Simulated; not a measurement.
# Li2NO6, PBE: a self-consistent calculation at fixed positions

Program: an electronic-structure code (development build), plane waves with its own PAW datasets. The cell is a crystal's, with a point defect. It was generated, and needn't be a real material.

## Input

Lengths are in Å, energies in eV and positions fractional. Keys for the starting density, mixing and convergence are left out.

```yaml
crystal:
  lattice:
    - [1.852807, -4.238962, -0.019223]
    - [-0.024915, 2.511888, -3.870682]
    - [5.734978, 0.065129, 0.079167]
  atoms:
    - { symbol: Li, position: [0.016071, 0.020185, 0.986984] }
    - { symbol: Li, position: [0.004924, 0.508719, 0.495714] }
    - { symbol: "N", position: [0.479746, 0.240281, 0.25039] }
    - { symbol: O, position: [0.003736, 0.765096, 0.738443] }
    - { symbol: O, position: [0.489387, 0.237661, 0.741369] }
    - { symbol: O, position: [0.02696, 0.274507, 0.737441] }
    - { symbol: O, position: [0.034605, 0.242859, 0.24323] }
    - { symbol: O, position: [0.510438, 0.777554, 0.243444] }
    - { symbol: O, position: [0.021948, 0.737479, 0.242701] }
kpoints:
  mp_grid: { grid: [5, 5, 4], shift: [0.0, 0.0, 0.0] }
magnetization:
  spin_polarized: false
scf:
  occupations: { method: fermi_dirac }
  lower_state_search: "off"
hamiltonian:
  pseudopotentials: { kind: paw }
  xc: pbe
total_charge: 1
basis:
  ecutwfc: 420
```

## Result

- Free energy: -4172.4255 eV per cell, -463.6028 eV per atom (its zero depends on the PAW datasets)
- Energy extrapolated to zero smearing: -4172.2346 eV per cell
- Valence electrons: 46
- k-points at the start of the run: 51
- Spin: not polarised

Electrons near each atom are the smooth valence density's integral over a sphere (radii in Å: Li 1.40, N 1.02, O 0.95). The spheres may overlap, only waves up to 11 Å⁻¹ are summed, and the values aren't ionic charges.

| Atom | Electrons |
|---|---|
| Li 1 | 5.23 |
| Li 2 | 5.26 |
| N 3 | 3.84 |
| O 4 | 5.12 |
| O 5 | 5.11 |
| O 6 | 5.12 |
| O 7 | 5.16 |
| O 8 | 5.13 |
| O 9 | 5.15 |

Long-wave Fourier components of the smooth valence density, as its integral over the cell times exp(-iG·r), in electrons:

| h k l | d, Å | Re | Im |
|---|---|---|---|
| 0 0 1 | 5.141 | -0.42 | -3.89 |
| 0 1 0 | 3.896 | 0.97 | -3.71 |
| 1 -1 0 | 3.872 | 0.30 | -3.57 |
| 1 0 1 | 3.858 | -0.83 | 3.56 |
| 1 0 0 | 3.597 | 9.94 | -3.28 |
| 1 -1 1 | 3.547 | 9.91 | 1.15 |
| 0 1 1 | 3.518 | 9.90 | -0.42 |
| 0 1 -1 | 2.810 | -1.33 | 0.52 |
| 1 -1 -1 | 2.778 | -1.37 | -0.15 |
| 1 0 2 | 2.745 | -1.43 | 1.52 |
| 0 0 2 | 2.571 | -20.9 | -2.04 |
| 1 0 -1 | 2.476 | 0.21 | -2.66 |
| 1 -1 2 | 2.440 | -0.29 | 2.58 |
| 0 1 2 | 2.415 | -0.81 | 2.40 |

This state isn't known to be the ground state.
